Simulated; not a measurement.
# Ni4Cr2, r2SCAN: a self-consistent calculation at fixed positions

Program: an electronic-structure code (development build), plane waves with its own PAW datasets. The cell is a known structure type with other elements put in, at an estimated volume. It was generated, and needn't be a real material.

## Input

Lengths are in Å, energies in eV and positions fractional. Keys for the starting density, mixing and convergence are left out.

```yaml
crystal:
  lattice:
    - [3.053391, 0.0, 0.0]
    - [0.0, 4.6867, 0.0]
    - [0.0, 0.0, 4.606806]
  atoms:
    - { symbol: Ni, position: [0.0, 0.347, 0.258] }
    - { symbol: Ni, position: [0.5, 0.153, 0.758] }
    - { symbol: Ni, position: [0.0, 0.653, 0.742] }
    - { symbol: Ni, position: [0.5, 0.847, 0.242] }
    - { symbol: Cr, position: [0.0, 0.0, 0.0] }
    - { symbol: Cr, position: [0.5, 0.5, 0.5] }
kpoints:
  mp_grid: { grid: [6, 4, 4], shift: [0.5, 0.0, 0.5] }
magnetization:
  spin_polarized: false
scf:
  occupations: { method: fermi_dirac }
  lower_state_search: "off"
hamiltonian:
  pseudopotentials: { kind: paw }
  xc: r2scan
basis:
  ecutwfc: 500
```

## Result

- Free energy: -30135.4221 eV per cell, -5022.5703 eV per atom (its zero depends on the PAW datasets)
- Energy extrapolated to zero smearing: -30135.3208 eV per cell
- Valence electrons: 100
- k-points at the start of the run: 18
- Spin: not polarised

Electrons near each atom are the smooth valence density's integral over a sphere (radii in Å: Ni 1.38, Cr 1.40). The spheres may overlap, only waves up to 11 Å⁻¹ are summed, and the values aren't ionic charges.

| Atom | Electrons |
|---|---|
| Ni 1 | 18.64 |
| Ni 2 | 18.64 |
| Ni 3 | 18.64 |
| Ni 4 | 18.64 |
| Cr 5 | 15.73 |
| Cr 6 | 15.73 |

Long-wave Fourier components of the smooth valence density, as its integral over the cell times exp(-iG·r), in electrons:

| h k l | d, Å | Re | Im |
|---|---|---|---|
| 0 1 1 | 3.285 | 21.6 | 0.00 |
| 0 1 -1 | 3.285 | 21.6 | 0.00 |
| 1 1 0 | 2.558 | -11.9 | 0.00 |
| 1 -1 0 | 2.558 | -11.9 | 0.00 |
| 1 0 1 | 2.545 | 14.0 | 0.00 |
| 1 0 -1 | 2.545 | 14.0 | 0.00 |
| 0 2 0 | 2.343 | -0.73 | 0.00 |
| 0 0 2 | 2.303 | -31.1 | 0.00 |
| 1 1 1 | 2.237 | -37.4 | 0.00 |
| 1 1 -1 | 2.237 | 37.4 | 0.00 |
| 1 -1 1 | 2.237 | 37.4 | 0.00 |
| 1 -1 -1 | 2.237 | -37.4 | 0.00 |
| 0 2 1 | 2.089 | 40.7 | 0.00 |
| 0 2 -1 | 2.089 | -40.7 | 0.00 |

This state isn't known to be the ground state.
